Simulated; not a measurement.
# N, PBE: a self-consistent calculation at fixed positions

Program: an electronic-structure code (development build), plane waves with its own PAW datasets. The cell is a known structure type with other elements put in, at an estimated volume. It was generated, and needn't be a real material.

## Input

Lengths are in Å, energies in eV and positions fractional. Keys for the starting density, mixing and convergence are left out.

```yaml
crystal:
  lattice:
    - [0.0, 1.604271, 1.604271]
    - [1.604271, 0.0, 1.604271]
    - [1.604271, 1.604271, 0.0]
  atoms:
    - { symbol: "N", position: [0.0, 0.0, 0.0] }
kpoints:
  mp_grid: { grid: [9, 9, 9], shift: [0.0, 0.0, 0.0] }
magnetization:
  spin_polarized: false
scf:
  occupations: { method: fermi_dirac }
  lower_state_search: "off"
hamiltonian:
  pseudopotentials: { kind: paw }
  xc: pbe
basis:
  ecutwfc: 420
```

## Result

- Free energy: -379.4256 eV per cell, -379.4256 eV per atom (its zero depends on the PAW datasets)
- Energy extrapolated to zero smearing: -379.4115 eV per cell
- Valence electrons: 5
- k-points at the start of the run: 35
- Spin: not polarised

Electrons near each atom are the smooth valence density's integral over a sphere (radii in Å: N 1.02). The spheres may overlap, only waves up to 11 Å⁻¹ are summed, and the values aren't ionic charges.

| Atom | Electrons |
|---|---|
| N 1 | 4.17 |

Long-wave Fourier components of the smooth valence density, as its integral over the cell times exp(-iG·r), in electrons:

| h k l | d, Å | Re | Im |
|---|---|---|---|
| 0 0 1 | 1.853 | 1.63 | 0.00 |
| 0 1 0 | 1.853 | 1.63 | 0.00 |
| 1 0 0 | 1.853 | 1.63 | 0.00 |
| 1 1 1 | 1.853 | 1.63 | 0.00 |
| 0 1 1 | 1.604 | 1.18 | 0.00 |
| 1 0 1 | 1.604 | 1.18 | 0.00 |
| 1 1 0 | 1.604 | 1.18 | 0.00 |
| 0 1 -1 | 1.134 | 0.38 | 0.00 |
| 1 0 -1 | 1.134 | 0.38 | 0.00 |
| 1 1 2 | 1.134 | 0.38 | 0.00 |
| 1 2 1 | 1.134 | 0.38 | 0.00 |
| 1 -1 0 | 1.134 | 0.38 | 0.00 |
| 2 1 1 | 1.134 | 0.38 | 0.00 |
| 1 1 -1 | 0.967 | 0.16 | 0.00 |

This state isn't known to be the ground state.
